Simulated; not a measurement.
# Al2Li2Si2, PBE: a self-consistent calculation at fixed positions

Program: an electronic-structure code (development build), plane waves with its own PAW datasets. The cell is a slab in vacuum. It was generated, and needn't be a real material.

## Input

Lengths are in Å, energies in eV and positions fractional. Keys for the starting density, mixing and convergence are left out.

```yaml
crystal:
  lattice:
    - [4.253154, 0.0, 0.0]
    - [2.151528, 3.598158, 0.0]
    - [0.0, 0.0, 17.105205]
  atoms:
    - { symbol: Al, position: [0.086833, 0.088476, 0.046984] }
    - { symbol: Al, position: [0.40804, 0.418617, 0.245145] }
    - { symbol: Li, position: [0.742984, 0.752981, 0.150913] }
    - { symbol: Li, position: [0.055288, 0.109796, 0.347359] }
    - { symbol: Si, position: [0.424154, 0.414031, 0.102011] }
    - { symbol: Si, position: [0.75325, 0.749071, 0.296427] }
kpoints:
  mp_grid: { grid: [5, 5, 1], shift: [0.0, 0.0, 0.0] }
magnetization:
  spin_polarized: false
scf:
  occupations: { method: fermi_dirac }
  lower_state_search: "off"
hamiltonian:
  pseudopotentials: { kind: paw }
  xc: pbe
basis:
  ecutwfc: 420
```

## Result

- Free energy: -2755.4327 eV per cell, -459.2388 eV per atom (its zero depends on the PAW datasets)
- Energy extrapolated to zero smearing: -2755.4046 eV per cell
- Valence electrons: 20
- k-points at the start of the run: 13
- Spin: not polarised

Electrons near each atom are the smooth valence density's integral over a sphere (radii in Å: Al 1.40, Li 1.40, Si 1.40). The spheres may overlap, only waves up to 11 Å⁻¹ are summed, and the values aren't ionic charges.

| Atom | Electrons |
|---|---|
| Al 1 | 1.87 |
| Al 2 | 2.11 |
| Li 3 | 2.98 |
| Li 4 | 2.68 |
| Si 5 | 3.37 |
| Si 6 | 3.33 |

Long-wave Fourier components of the smooth valence density, as its integral over the cell times exp(-iG·r), in electrons:

| h k l | d, Å | Re | Im |
|---|---|---|---|
| 0 0 1 | 17.105 | 4.83 | -14.5 |
| 0 0 2 | 8.553 | -4.22 | -2.97 |
| 0 0 3 | 5.702 | 2.27 | -1.78 |
| 0 0 4 | 4.276 | -2.69 | -4.47 |
| 1 1 0 | 3.673 | -1.12 | -0.14 |
| 1 0 0 | 3.650 | 0.20 | 1.45 |
| 0 1 0 | 3.598 | -0.02 | 0.80 |
| 1 1 1 | 3.591 | -0.16 | 2.83 |
| 1 1 -1 | 3.591 | -0.16 | -0.04 |
| 1 0 1 | 3.570 | 0.02 | -0.07 |
| 1 0 -1 | 3.570 | -3.36 | 0.12 |
| 0 1 1 | 3.521 | -0.16 | 0.42 |
| 0 1 -1 | 3.521 | -2.49 | 0.23 |
| 0 0 5 | 3.421 | -3.07 | 2.29 |

This state isn't known to be the ground state.
